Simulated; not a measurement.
# Ta2Cr6, a composed functional: a self-consistent calculation at fixed positions

Program: an electronic-structure code (development build), plane waves with its own PAW datasets. The cell is a known structure type with other elements put in, at an estimated volume. It was generated, and needn't be a real material.

## Input

Lengths are in Å, energies in eV and positions fractional. Keys for the starting density, mixing and convergence are left out.

```yaml
crystal:
  lattice:
    - [5.23262916, 0.0, 0.0]
    - [0.0, 4.35026476, 0.0]
    - [0.0, 0.0, 4.63754599]
  atoms:
    - { symbol: Ta, position: [0.0, 0.0, 0.667] }
    - { symbol: Ta, position: [0.5, 0.5, 0.333] }
    - { symbol: Cr, position: [0.25, 0.0, 0.167] }
    - { symbol: Cr, position: [0.75, 0.0, 0.167] }
    - { symbol: Cr, position: [0.75, 0.5, 0.833] }
    - { symbol: Cr, position: [0.25, 0.5, 0.833] }
    - { symbol: Cr, position: [0.0, 0.5, 0.333] }
    - { symbol: Cr, position: [0.5, 0.0, 0.667] }
kpoints:
  mp_grid: { grid: [4, 4, 4], shift: [0.5, 0.0, 0.5] }
magnetization:
  spin_polarized: false
scf:
  occupations: { method: fermi_dirac }
  lower_state_search: "off"
hamiltonian:
  pseudopotentials: { kind: paw }
  xc: { exchange: r2scan, correlation: pbesol }
basis:
  ecutwfc: 500
```

## Result

- Free energy: -40224.7670 eV per cell, -5028.0959 eV per atom (its zero depends on the PAW datasets)
- Energy extrapolated to zero smearing: -40224.5418 eV per cell
- Valence electrons: 110
- k-points at the start of the run: 12
- Spin: not polarised

Electrons near each atom are the smooth valence density's integral over a sphere (radii in Å: Ta 1.40, Cr 1.40). The spheres may overlap, only waves up to 11 Å⁻¹ are summed, and the values aren't ionic charges.

| Atom | Electrons |
|---|---|
| Ta 1 | 11.61 |
| Ta 2 | 11.61 |
| Cr 3 | 13.83 |
| Cr 4 | 13.83 |
| Cr 5 | 13.83 |
| Cr 6 | 13.83 |
| Cr 7 | 13.84 |
| Cr 8 | 13.84 |

Long-wave Fourier components of the smooth valence density, as its integral over the cell times exp(-iG·r), in electrons:

| h k l | d, Å | Re | Im |
|---|---|---|---|
| 0 0 1 | 4.638 | 2.08 | 0.00 |
| 1 0 1 | 3.471 | 0.00 | -4.48 |
| 1 0 -1 | 3.471 | 0.00 | 4.48 |
| 1 1 0 | 3.345 | -5.28 | 0.00 |
| 1 -1 0 | 3.345 | -5.28 | 0.00 |
| 0 1 1 | 3.173 | 0.00 | -4.72 |
| 0 1 -1 | 3.173 | 0.00 | 4.72 |
| 1 1 1 | 2.713 | 2.93 | 0.00 |
| 1 1 -1 | 2.713 | 2.93 | 0.00 |
| 1 -1 1 | 2.713 | 2.93 | 0.00 |
| 1 -1 -1 | 2.713 | 2.93 | 0.00 |
| 2 0 0 | 2.616 | -6.00 | 0.00 |
| 0 0 2 | 2.319 | -27.7 | 0.00 |
| 2 0 1 | 2.279 | -26.9 | 0.00 |

This state isn't known to be the ground state.
